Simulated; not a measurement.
# Ni5Sm, r2SCAN +U: a self-consistent calculation at fixed positions

Program: an electronic-structure code (development build), plane waves with its own PAW datasets. The cell matches entry 1522669 of the Crystallography Open Database, at 1.018 times its volume per atom.

## Input

Lengths are in Å, energies in eV and positions fractional. Keys for the starting density, mixing and convergence are left out.

```yaml
crystal:
  lattice:
    - [4.95087193, 0.0, 0.0]
    - [-2.47543597, 4.28758384, 0.0]
    - [0.0, 0.0, 3.98322894]
  atoms:
    - { symbol: Ni, position: [0.3333, 0.6667, 0.0], spin: 2.0 }
    - { symbol: Ni, position: [0.6666, 0.3333, 0.0], spin: 2.0 }
    - { symbol: Sm, position: [0.0, 0.0, 0.0], spin: 5.0 }
    - { symbol: Ni, position: [0.5, 0.0, 0.5], spin: 2.0 }
    - { symbol: Ni, position: [0.5, 0.5, 0.5], spin: 2.0 }
    - { symbol: Ni, position: [0.0, 0.5, 0.5], spin: 2.0 }
kpoints:
  mp_grid: { grid: [4, 4, 5], shift: [0.0, 0.0, 0.5] }
magnetization:
  spin_polarized: true
scf:
  occupations: { method: gaussian, width: 0.0145 }
  lower_state_search: full
hamiltonian:
  pseudopotentials: { kind: paw }
  xc: r2scan
  hubbard:
    projectors: all-electron-ortho-atomic
    sites:
      - { species: Ni, l: d, u_eff: 5.06 }
      - { species: Sm, l: f, u_eff: 6.73 }
basis:
  ecutwfc: 500
```

## Result

- Free energy: -37475.5084 eV per cell, -6245.9181 eV per atom (its zero depends on the PAW datasets)
- Energy extrapolated to zero smearing: -37475.5084 eV per cell
- Valence electrons: 106
- k-points at the start of the run: 42 (the crystal's symmetry wasn't imposed)
- Spin: collinear
- Total spin moment of the cell: about 1.8 μB

Electrons near each atom are the smooth valence density's integral over a sphere (radii in Å: Ni 1.38, Sm 1.40). The spheres may overlap, only waves up to 11 Å⁻¹ are summed, and the values aren't ionic charges. The spin moments are the program's own, from other spheres that don't overlap.

| Atom | Electrons | Spin moment, μB |
|---|---|---|
| Ni 1 | 17.85 | -0.94 |
| Ni 2 | 17.85 | -0.94 |
| Sm 3 | 13.97 | 5.89 |
| Ni 4 | 17.85 | -0.87 |
| Ni 5 | 17.81 | -0.95 |
| Ni 6 | 17.81 | -0.95 |

Long-wave Fourier components of the smooth valence density, as its integral over the cell times exp(-iG·r), in electrons:

| h k l | d, Å | Re | Im |
|---|---|---|---|
| 0 1 0 | 4.288 | -19.5 | 0.00 |
| 1 -1 0 | 4.288 | -19.6 | 0.00 |
| 1 0 0 | 4.288 | -19.6 | 0.00 |
| 0 0 1 | 3.983 | -4.16 | 0.00 |
| 0 1 1 | 2.918 | 8.61 | 0.00 |
| 0 1 -1 | 2.918 | 8.61 | 0.00 |
| 1 -1 1 | 2.918 | 8.68 | 0.00 |
| 1 -1 -1 | 2.918 | 8.63 | 0.00 |
| 1 0 1 | 2.918 | 8.67 | 0.00 |
| 1 0 -1 | 2.918 | 8.63 | 0.00 |
| 1 -2 0 | 2.475 | 19.5 | 0.01 |
| 1 1 0 | 2.475 | 19.5 | 0.01 |
| 2 -1 0 | 2.475 | 19.1 | 0.02 |
| 0 2 0 | 2.144 | 27.8 | 0.00 |

A later search on this cell and these settings reached a lower state, so the state above isn't the ground state. An open f shell has many self-consistent states, and a run often ends in a higher one.
